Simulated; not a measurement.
# TlHg3, PBE: a self-consistent calculation at fixed positions

Program: an electronic-structure code (development build), plane waves with its own PAW datasets. The cell is a crystal's, with a point defect. It was generated, and needn't be a real material.

## Input

Lengths are in Å, energies in eV and positions fractional. Keys for the starting density, mixing and convergence are left out.

```yaml
crystal:
  lattice:
    - [4.592686, 0.001856, -0.00062]
    - [0.001856, 4.61827, -0.003387]
    - [-0.00062, -0.003387, 4.5927]
  atoms:
    - { symbol: Tl, position: [0.995499, 0.50154, 0.501122] }
    - { symbol: Hg, position: [0.493424, 0.000777, 0.497542] }
    - { symbol: Hg, position: [0.496816, 0.501759, 0.002871] }
    - { symbol: Hg, position: [0.000775, 0.011532, 0.99869] }
kpoints:
  mp_grid: { grid: [4, 4, 4], shift: [0.0, 0.0, 0.0] }
magnetization:
  spin_polarized: false
scf:
  occupations: { method: fermi_dirac }
  lower_state_search: "off"
hamiltonian:
  pseudopotentials: { kind: paw }
  xc: pbe
basis:
  ecutwfc: 420
```

## Result

- Free energy: -52884.2623 eV per cell, -13221.0656 eV per atom (its zero depends on the PAW datasets)
- Energy extrapolated to zero smearing: -52884.2307 eV per cell
- Valence electrons: 73
- k-points at the start of the run: 36
- Spin: not polarised

Electrons near each atom are the smooth valence density's integral over a sphere (radii in Å: Tl 1.40, Hg 1.40). The spheres may overlap, only waves up to 11 Å⁻¹ are summed, and the values aren't ionic charges.

| Atom | Electrons |
|---|---|
| Tl 1 | 11.27 |
| Hg 2 | 18.54 |
| Hg 3 | 18.54 |
| Hg 4 | 18.54 |

Long-wave Fourier components of the smooth valence density, as its integral over the cell times exp(-iG·r), in electrons:

| h k l | d, Å | Re | Im |
|---|---|---|---|
| 0 1 0 | 4.618 | 6.46 | -0.97 |
| 0 0 1 | 4.593 | 6.49 | -0.34 |
| 1 0 0 | 4.593 | -6.48 | -0.79 |
| 0 1 -1 | 3.259 | -5.88 | -0.92 |
| 1 1 0 | 3.258 | 5.80 | -1.54 |
| 1 -1 0 | 3.255 | 5.81 | 0.42 |
| 0 1 1 | 3.254 | -5.85 | -0.73 |
| 1 0 -1 | 3.248 | 5.83 | -0.60 |
| 1 0 1 | 3.247 | 5.80 | 0.62 |
| 1 1 -1 | 2.659 | 39.5 | -0.27 |
| 1 -1 1 | 2.657 | 39.4 | 1.87 |
| 1 1 1 | 2.656 | 39.4 | -0.23 |
| 1 -1 -1 | 2.655 | 39.4 | 1.82 |
| 0 2 0 | 2.309 | 33.4 | -1.78 |

This state isn't known to be the ground state.
